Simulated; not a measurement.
# LiBr, a composed functional: a self-consistent calculation at fixed positions

Program: an electronic-structure code (development build), plane waves with its own PAW datasets. The cell is a known structure type with other elements put in, at an estimated volume. It was generated, and needn't be a real material.

## Input

Lengths are in Å, energies in eV and positions fractional. Keys for the starting density, mixing and convergence are left out.

```yaml
crystal:
  lattice:
    - [0.0, 2.716516, 2.716516]
    - [2.716516, 0.0, 2.716516]
    - [2.716516, 2.716516, 0.0]
  atoms:
    - { symbol: Li, position: [0.0, 0.0, 0.0] }
    - { symbol: Br, position: [0.5, 0.5, 0.5] }
kpoints:
  mp_grid: { grid: [4, 4, 4], shift: [0, 0, 0] }
magnetization:
  spin_polarized: false
scf:
  occupations: { method: methfessel_paxton, width: 0.1378 }
hamiltonian:
  pseudopotentials: { kind: paw }
  xc: { exchange: pbe, correlation: pbe, exx: { coeff: 0.441 } }
basis:
  ecutwfc: 420
```

## Result

The hybrid ran on the mesh above. Its free energy and density were then corrected to a 6×6×6 mesh, by adding the change that a PBE run showed between the two meshes.

- Free energy: -2994.5968 eV per cell, -1497.2984 eV per atom (its zero depends on the PAW datasets)
- Valence electrons: 10
- k-points at the start of the run: 8
- Spin: not polarised

Electrons near each atom are the smooth valence density's integral over a sphere (radii in Å: Li 1.40, Br 1.40). The spheres may overlap, only waves up to 11 Å⁻¹ are summed, and the values aren't ionic charges.

| Atom | Electrons |
|---|---|
| Li 1 | 2.56 |
| Br 2 | 6.18 |

Long-wave Fourier components of the smooth valence density, as its integral over the cell times exp(-iG·r), in electrons:

| h k l | d, Å | Re | Im |
|---|---|---|---|
| 0 0 1 | 3.137 | -1.29 | 0.00 |
| 0 1 0 | 3.137 | -1.29 | 0.00 |
| 1 0 0 | 3.137 | -1.29 | 0.00 |
| 1 1 1 | 3.137 | -1.29 | 0.00 |
| 0 1 1 | 2.716 | 4.05 | 0.00 |
| 1 0 1 | 2.716 | 4.05 | 0.00 |
| 1 1 0 | 2.716 | 4.05 | 0.00 |
| 0 1 -1 | 1.921 | 2.02 | 0.00 |
| 1 0 -1 | 1.921 | 2.02 | 0.00 |
| 1 1 2 | 1.921 | 2.02 | 0.00 |
| 1 -1 0 | 1.921 | 2.02 | 0.00 |
| 1 2 1 | 1.921 | 2.02 | 0.00 |
| 2 1 1 | 1.921 | 2.02 | 0.00 |
| 0 1 2 | 1.638 | 1.31 | 0.00 |

This state isn't known to be the ground state.
